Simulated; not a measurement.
# TaP, PBE with spin-orbit coupling: a self-consistent calculation at fixed positions

Program: an electronic-structure code (development build), plane waves with its own PAW datasets. The cell is a known structure type with other elements put in, at an estimated volume. It was generated, and needn't be a real material.

## Input

Lengths are in Å, energies in eV and positions fractional. Keys for the starting density, mixing and convergence are left out.

```yaml
crystal:
  lattice:
    - [0.0, 2.787264, 2.787264]
    - [2.787264, 0.0, 2.787264]
    - [2.787264, 2.787264, 0.0]
  atoms:
    - { symbol: Ta, position: [0.0, 0.0, 0.0] }
    - { symbol: P, position: [0.5, 0.5, 0.5] }
kpoints:
  mp_grid: { grid: [6, 6, 6], shift: [0.0, 0.0, 0.0] }
magnetization:
  noncollinear: true
  spin_orbit: true
scf:
  occupations: { method: gaussian, width: 0.0116 }
hamiltonian:
  pseudopotentials: { kind: paw_fr }
  xc: pbe
basis:
  ecutwfc: 420
```

## Result

- Free energy: -10710.1002 eV per cell, -5355.0501 eV per atom (its zero depends on the PAW datasets)
- Energy extrapolated to zero smearing: -10710.0999 eV per cell
- Valence electrons: 18
- k-points at the start of the run: 16
- Spin: spinor wavefunctions, with every site's spin moment under 0.01 μB

Electrons near each atom are the smooth valence density's integral over a sphere (radii in Å: Ta 1.40, P 1.39). The spheres may overlap, only waves up to 11 Å⁻¹ are summed, and the values aren't ionic charges.

| Atom | Electrons |
|---|---|
| Ta 1 | 10.77 |
| P 2 | 4.52 |

Long-wave Fourier components of the smooth valence density, as the integral over the cell of the density times exp(-iG·r), in electrons:

| h k l | d, Å | Re | Im |
|---|---|---|---|
| 0 0 1 | 3.219 | 4.92 | 0.00 |
| 0 1 0 | 3.219 | 4.92 | 0.00 |
| 1 0 0 | 3.219 | 4.92 | 0.00 |
| 1 1 1 | 3.219 | 4.92 | 0.00 |
| 0 1 1 | 2.787 | 7.31 | 0.00 |
| 1 0 1 | 2.787 | 7.31 | 0.00 |
| 1 1 0 | 2.787 | 7.31 | 0.00 |
| 1 2 1 | 1.971 | 3.63 | 0.00 |
| 2 1 1 | 1.971 | 3.63 | 0.00 |
| 0 1 -1 | 1.971 | 3.63 | 0.00 |
| 1 0 -1 | 1.971 | 3.63 | 0.00 |
| 1 1 2 | 1.971 | 3.63 | 0.00 |
| 1 -1 0 | 1.971 | 3.63 | 0.00 |
| 0 1 2 | 1.681 | 2.42 | 0.00 |

This state isn't known to be the ground state.
